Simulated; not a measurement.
# O4N4Pb4, r2SCAN: a self-consistent calculation at fixed positions

Program: an electronic-structure code (development build), plane waves with its own PAW datasets. The cell is a known structure type with other elements put in, at an estimated volume. It was generated, and needn't be a real material.

## Input

Lengths are in Å, energies in eV and positions fractional. Keys for the starting density, mixing and convergence are left out.

```yaml
crystal:
  lattice:
    - [5.614475, 0.0, 0.0]
    - [0.0, 5.685644, 0.0]
    - [-1.041875, 0.0, 5.773138]
  atoms:
    - { symbol: O, position: [0.0636, 0.3244, 0.3476] }
    - { symbol: O, position: [0.9364, 0.8244, 0.1524] }
    - { symbol: O, position: [0.9364, 0.6756, 0.6524] }
    - { symbol: O, position: [0.0636, 0.1756, 0.8476] }
    - { symbol: "N", position: [0.4402, 0.7546, 0.4782] }
    - { symbol: "N", position: [0.5598, 0.2546, 0.0218] }
    - { symbol: "N", position: [0.5598, 0.2454, 0.5218] }
    - { symbol: "N", position: [0.4402, 0.7454, 0.9782] }
    - { symbol: Pb, position: [0.2911, 0.0472, 0.2151] }
    - { symbol: Pb, position: [0.7089, 0.5472, 0.2849] }
    - { symbol: Pb, position: [0.7089, 0.9528, 0.7849] }
    - { symbol: Pb, position: [0.2911, 0.4528, 0.7151] }
kpoints:
  mp_grid: { grid: [3, 3, 3], shift: [0.5, 0.5, 0.5] }
magnetization:
  spin_polarized: false
scf:
  occupations: { method: cold, width: 0.0255 }
  lower_state_search: "off"
hamiltonian:
  pseudopotentials: { kind: paw }
  xc: r2scan
basis:
  ecutwfc: 500
```

## Result

- Free energy: -51477.7990 eV per cell, -4289.8166 eV per atom (its zero depends on the PAW datasets)
- Energy extrapolated to zero smearing: -51477.7984 eV per cell
- Valence electrons: 100
- k-points at the start of the run: 10
- Spin: not polarised

Electrons near each atom are the smooth valence density's integral over a sphere (radii in Å: O 0.95, N 1.02, Pb 1.40). The spheres may overlap, only waves up to 11 Å⁻¹ are summed, and the values aren't ionic charges.

| Atom | Electrons |
|---|---|
| O 1 | 5.51 |
| O 2 | 5.51 |
| O 3 | 5.51 |
| O 4 | 5.51 |
| N 5 | 4.54 |
| N 6 | 4.54 |
| N 7 | 4.54 |
| N 8 | 4.54 |
| Pb 9 | 11.90 |
| Pb 10 | 11.90 |
| Pb 11 | 11.90 |
| Pb 12 | 11.90 |

Long-wave Fourier components of the smooth valence density, as its integral over the cell times exp(-iG·r), in electrons:

| h k l | d, Å | Re | Im |
|---|---|---|---|
| 1 0 0 | 5.525 | -7.29 | 0.00 |
| 0 1 1 | 4.051 | 12.7 | 0.00 |
| 0 1 -1 | 4.051 | 12.7 | 0.00 |
| 1 1 0 | 3.962 | -11.7 | 0.00 |
| 1 -1 0 | 3.962 | 11.7 | 0.00 |
| 1 1 -1 | 3.480 | 30.9 | 0.00 |
| 1 -1 -1 | 3.480 | 30.9 | 0.00 |
| 1 1 1 | 3.089 | -21.9 | 0.00 |
| 1 -1 1 | 3.089 | -21.9 | 0.00 |
| 0 0 2 | 2.887 | -19.2 | 0.00 |
| 0 2 0 | 2.843 | 0.26 | 0.00 |
| 1 0 -2 | 2.768 | -6.22 | 0.00 |
| 2 0 0 | 2.763 | -2.78 | 0.00 |
| 0 1 2 | 2.574 | 7.08 | 0.00 |

This state isn't known to be the ground state.
